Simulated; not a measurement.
# CAsGeH6, r2SCAN: a self-consistent calculation at fixed positions

Program: an electronic-structure code (development build), plane waves with its own PAW datasets. The system is an isolated atom, molecule or cluster in a periodic box.

## Input

Lengths are in Å, energies in eV and positions fractional. Keys for the starting density, mixing and convergence are left out.

```yaml
crystal:
  lattice:
    - [12.975733, 0.0, 0.0]
    - [0.0, 11.798512, 0.0]
    - [0.0, 0.0, 11.659583]
  atoms:
    - { symbol: C, position: [0.377344074, 0.437992936, 0.561248106] }
    - { symbol: As, position: [0.514949358, 0.378378268, 0.521677267] }
    - { symbol: Ge, position: [0.5576443, 0.520784679, 0.384135424], spin: 1.0 }
    - { symbol: H, position: [0.329826972, 0.364763383, 0.591607013] }
    - { symbol: H, position: [0.346403388, 0.472905716, 0.486180763] }
    - { symbol: H, position: [0.384204051, 0.502682756, 0.627791626] }
    - { symbol: H, position: [0.570171422, 0.424323673, 0.62242825] }
    - { symbol: H, position: [0.512197446, 0.635236617, 0.421171854] }
    - { symbol: H, position: [0.670173028, 0.530327556, 0.372208374] }
kpoints:
  mp_grid: { grid: [1, 1, 1], shift: [0.0, 0.0, 0.0] }
magnetization:
  spin_polarized: true
scf:
  occupations: { method: fermi_dirac }
hamiltonian:
  pseudopotentials: { kind: paw }
  xc: r2scan
basis:
  ecutwfc: 500
```

## Result

- Free energy: -9513.1229 eV per cell, -1057.0137 eV per atom (its zero depends on the PAW datasets)
- Energy extrapolated to zero smearing: -9513.1228 eV per cell
- Valence electrons: 39
- k-points at the start of the run: 1
- Spin: collinear
- Total spin moment of the cell: about 1.0 μB

Electrons near each atom are the smooth valence density's integral over a sphere (radii in Å: C 1.06, As 1.40, Ge 1.40, H 0.66). The spheres may overlap, only waves up to 11 Å⁻¹ are summed, and the values aren't ionic charges. The spin moments are the program's own, from other spheres that don't overlap.

| Atom | Electrons | Spin moment, μB |
|---|---|---|
| C 1 | 4.47 | 0.00 |
| As 2 | 14.45 | 0.00 |
| Ge 3 | 13.26 | 0.04 |
| H 4 | 0.84 | 0.00 |
| H 5 | 0.93 | 0.00 |
| H 6 | 0.87 | 0.00 |
| H 7 | 0.73 | 0.02 |
| H 8 | 0.68 | 0.02 |
| H 9 | 0.72 | 0.01 |

Long-wave Fourier components of the smooth valence density, as its integral over the cell times exp(-iG·r), in electrons:

| h k l | d, Å | Re | Im |
|---|---|---|---|
| 1 0 0 | 12.976 | -34.2 | 2.59 |
| 0 1 0 | 11.799 | -32.5 | -10.2 |
| 0 0 1 | 11.660 | -32.8 | -4.97 |
| 1 1 0 | 8.729 | 26.8 | 6.74 |
| 1 -1 0 | 8.729 | 29.7 | -11.7 |
| 1 0 1 | 8.673 | 34.0 | 3.34 |
| 1 0 -1 | 8.673 | 23.8 | -6.26 |
| 0 1 1 | 8.293 | 31.0 | 15.5 |
| 0 1 -1 | 8.293 | 22.8 | 4.56 |
| 1 1 1 | 6.988 | -30.7 | -12.8 |
| 1 1 -1 | 6.988 | -14.1 | -2.71 |
| 1 -1 1 | 6.988 | -25.8 | 5.22 |
| 1 -1 -1 | 6.988 | -23.3 | 15.8 |
| 2 0 0 | 6.488 | 23.3 | -6.53 |

This state isn't known to be the ground state.
